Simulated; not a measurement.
# Y2BiO2, PBE: a self-consistent calculation at fixed positions

Program: an electronic-structure code (development build), plane waves with its own PAW datasets. The cell is a known structure type with other elements put in, at an estimated volume. It was generated, and needn't be a real material.

## Input

Lengths are in Å, energies in eV and positions fractional. Keys for the starting density, mixing and convergence are left out.

```yaml
crystal:
  lattice:
    - [0.0, 3.984068, 0.0]
    - [3.984068, 0.0, 0.0]
    - [1.992034, 1.992034, -6.782989]
  atoms:
    - { symbol: "Y", position: [0.344, 0.344, 0.312] }
    - { symbol: "Y", position: [0.656, 0.656, 0.688] }
    - { symbol: Bi, position: [0.0, 0.0, 0.0] }
    - { symbol: O, position: [0.25, 0.75, 0.5] }
    - { symbol: O, position: [0.75, 0.25, 0.5] }
kpoints:
  mp_grid: { grid: [5, 5, 3], shift: [0.0, 0.0, 0.5] }
magnetization:
  spin_polarized: false
scf:
  occupations: { method: fermi_dirac }
  lower_state_search: "off"
hamiltonian:
  pseudopotentials: { kind: paw }
  xc: pbe
basis:
  ecutwfc: 420
```

## Result

- Free energy: -21236.5204 eV per cell, -4247.3041 eV per atom (its zero depends on the PAW datasets)
- Energy extrapolated to zero smearing: -21236.4909 eV per cell
- Valence electrons: 49
- k-points at the start of the run: 24
- Spin: not polarised

Electrons near each atom are the smooth valence density's integral over a sphere (radii in Å: Y 1.40, Bi 1.40, O 0.95). The spheres may overlap, only waves up to 11 Å⁻¹ are summed, and the values aren't ionic charges.

| Atom | Electrons |
|---|---|
| Y 1 | 8.79 |
| Y 2 | 8.79 |
| Bi 3 | 12.89 |
| O 4 | 5.65 |
| O 5 | 5.65 |

Long-wave Fourier components of the smooth valence density, as its integral over the cell times exp(-iG·r), in electrons:

| h k l | d, Å | Re | Im |
|---|---|---|---|
| 0 0 1 | 6.783 | -5.50 | 0.00 |
| 0 1 0 | 3.823 | 2.60 | 0.00 |
| 0 1 1 | 3.823 | 2.60 | 0.00 |
| 1 0 0 | 3.823 | 2.60 | 0.00 |
| 1 0 1 | 3.823 | 2.60 | 0.00 |
| 0 0 2 | 3.392 | 10.3 | 0.00 |
| 0 1 2 | 2.989 | 18.1 | 0.00 |
| 0 1 -1 | 2.989 | 18.1 | 0.00 |
| 1 0 2 | 2.989 | 18.1 | 0.00 |
| 1 0 -1 | 2.989 | 18.1 | 0.00 |
| 1 1 1 | 2.817 | 8.32 | 0.00 |
| 1 -1 0 | 2.817 | 8.32 | 0.00 |
| 1 1 0 | 2.602 | 11.4 | 0.00 |
| 1 1 2 | 2.602 | 11.4 | 0.00 |

This state isn't known to be the ground state.
